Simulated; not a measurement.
# Pb12Au4, PBE: a self-consistent calculation at fixed positions

Program: an electronic-structure code (development build), plane waves with its own PAW datasets. The cell is strained, with displaced atoms. It was generated, and needn't be a real material.

## Input

Lengths are in Å, energies in eV and positions fractional. Keys for the starting density, mixing and convergence are left out.

```yaml
crystal:
  lattice:
    - [0.154538, 0.042532, 5.911972]
    - [6.219817, -5.912464, 3.069945]
    - [5.886766, 5.733951, -2.755479]
  atoms:
    - { symbol: Pb, position: [0.472405, 0.983351, 0.434999] }
    - { symbol: Pb, position: [0.516527, 0.415574, 0.975417] }
    - { symbol: Pb, position: [0.047528, 0.011062, 0.583898] }
    - { symbol: Pb, position: [0.966516, 0.604776, 0.997574] }
    - { symbol: Pb, position: [0.774603, 0.028798, 0.200104] }
    - { symbol: Pb, position: [0.126116, 0.170501, 0.001349] }
    - { symbol: Pb, position: [0.608352, 0.024887, 0.835971] }
    - { symbol: Pb, position: [0.336692, 0.824962, 0.990421] }
    - { symbol: Au, position: [0.488995, 0.308546, 0.260652] }
    - { symbol: Au, position: [0.196804, 0.288896, 0.710761] }
    - { symbol: Au, position: [0.514595, 0.708125, 0.700093] }
    - { symbol: Au, position: [0.806426, 0.709502, 0.288944] }
    - { symbol: Pb, position: [0.997521, 0.345253, 0.356322] }
    - { symbol: Pb, position: [0.620279, 0.381125, 0.632025] }
    - { symbol: Pb, position: [0.961303, 0.634657, 0.635096] }
    - { symbol: Pb, position: [0.354924, 0.652077, 0.364327] }
kpoints:
  mp_grid: { grid: [4, 2, 2], shift: [0.0, 0.0, 0.5] }
magnetization:
  spin_polarized: false
scf:
  occupations: { method: fermi_dirac }
  lower_state_search: "off"
hamiltonian:
  pseudopotentials: { kind: paw }
  xc: pbe
basis:
  ecutwfc: 420
```

## Result

- Free energy: -195473.5503 eV per cell, -12217.0969 eV per atom (its zero depends on the PAW datasets)
- Energy extrapolated to zero smearing: -195473.4436 eV per cell
- Valence electrons: 244
- k-points at the start of the run: 8
- Spin: not polarised

Electrons near each atom are the smooth valence density's integral over a sphere (radii in Å: Pb 1.40, Au 1.40). The spheres may overlap, only waves up to 11 Å⁻¹ are summed, and the values aren't ionic charges.

| Atom | Electrons |
|---|---|
| Pb 1 | 12.00 |
| Pb 2 | 12.03 |
| Pb 3 | 12.00 |
| Pb 4 | 11.99 |
| Pb 5 | 12.10 |
| Pb 6 | 12.01 |
| Pb 7 | 12.05 |
| Pb 8 | 12.01 |
| Au 9 | 17.90 |
| Au 10 | 17.90 |
| Au 11 | 17.91 |
| Au 12 | 17.84 |
| Pb 13 | 11.98 |
| Pb 14 | 12.02 |
| Pb 15 | 12.06 |
| Pb 16 | 12.03 |

Long-wave Fourier components of the smooth valence density, as its integral over the cell times exp(-iG·r), in electrons:

| h k l | d, Å | Re | Im |
|---|---|---|---|
| 0 1 0 | 8.533 | -10.9 | -1.00 |
| 0 0 1 | 8.276 | -10.0 | 1.49 |
| 0 1 1 | 6.045 | 3.57 | -6.25 |
| 0 1 -1 | 5.842 | 3.63 | -4.07 |
| 1 1 0 | 5.420 | -19.1 | -2.86 |
| 1 0 0 | 5.304 | -19.6 | 0.78 |
| 1 1 -1 | 5.237 | -22.0 | 11.7 |
| 1 0 -1 | 5.200 | -20.1 | -1.64 |
| 0 2 0 | 4.267 | -22.7 | -5.00 |
| 0 0 2 | 4.138 | -20.2 | -1.14 |
| 1 2 0 | 4.082 | 12.3 | -10.7 |
| 1 1 1 | 4.054 | 24.5 | 5.05 |
| 1 0 1 | 3.975 | 15.2 | -5.34 |
| 1 2 -1 | 3.972 | 16.5 | -7.59 |

This state isn't known to be the ground state.
